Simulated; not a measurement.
# Pt2Si2Bi, r2SCAN: a self-consistent calculation at fixed positions

Program: an electronic-structure code (development build), plane waves with its own PAW datasets. The cell is a known structure type with other elements put in, then strained and with its atoms displaced. It was generated, and needn't be a real material.

## Input

Lengths are in Å, energies in eV and positions fractional. Keys for the starting density, mixing and convergence are left out.

```yaml
crystal:
  lattice:
    - [0.090913, 4.128239, -0.054747]
    - [4.205728, 0.090913, 0.005847]
    - [2.141565, 2.172825, -4.909409]
  atoms:
    - { symbol: Pt, position: [0.746076, 0.241579, 0.497403] }
    - { symbol: Pt, position: [0.218026, 0.756714, 0.513157] }
    - { symbol: Si, position: [0.387441, 0.358946, 0.247656] }
    - { symbol: Si, position: [0.62874, 0.616398, 0.742235] }
    - { symbol: Bi, position: [0.983689, 0.0059, 0.010136] }
kpoints:
  mp_grid: { grid: [5, 5, 4], shift: [0.5, 0.5, 0.5] }
magnetization:
  spin_polarized: false
scf:
  occupations: { method: fermi_dirac, width: 0.048 }
  lower_state_search: "off"
hamiltonian:
  pseudopotentials: { kind: paw }
  xc: r2scan
basis:
  ecutwfc: 500
```

## Result

- Free energy: -38763.7813 eV per cell, -7752.7563 eV per atom (its zero depends on the PAW datasets)
- Energy extrapolated to zero smearing: -38763.7721 eV per cell
- Valence electrons: 59
- k-points at the start of the run: 50
- Spin: not polarised

Electrons near each atom are the smooth valence density's integral over a sphere (radii in Å: Pt 1.40, Si 1.40, Bi 1.40). The spheres may overlap, only waves up to 11 Å⁻¹ are summed, and the values aren't ionic charges.

| Atom | Electrons |
|---|---|
| Pt 1 | 17.37 |
| Pt 2 | 17.40 |
| Si 3 | 3.84 |
| Si 4 | 4.01 |
| Bi 5 | 12.75 |

Long-wave Fourier components of the smooth valence density, as its integral over the cell times exp(-iG·r), in electrons:

| h k l | d, Å | Re | Im |
|---|---|---|---|
| 0 0 1 | 4.884 | -18.1 | 0.26 |
| 0 1 0 | 3.866 | 8.54 | -0.55 |
| 0 1 1 | 3.855 | 4.61 | -1.20 |
| 1 0 1 | 3.836 | 6.30 | 0.34 |
| 1 0 0 | 3.764 | 9.32 | 1.38 |
| 1 1 1 | 3.010 | -11.8 | -1.73 |
| 1 -1 0 | 2.881 | -11.4 | -1.50 |
| 1 0 2 | 2.589 | 7.30 | -0.18 |
| 1 1 2 | 2.582 | 25.0 | 0.57 |
| 0 1 -1 | 2.578 | 7.50 | 0.23 |
| 0 1 2 | 2.569 | 10.0 | -1.11 |
| 1 1 0 | 2.544 | 24.6 | 2.58 |
| 1 0 -1 | 2.523 | 4.56 | 0.62 |
| 1 -1 1 | 2.505 | 24.0 | 1.86 |

This state isn't known to be the ground state.
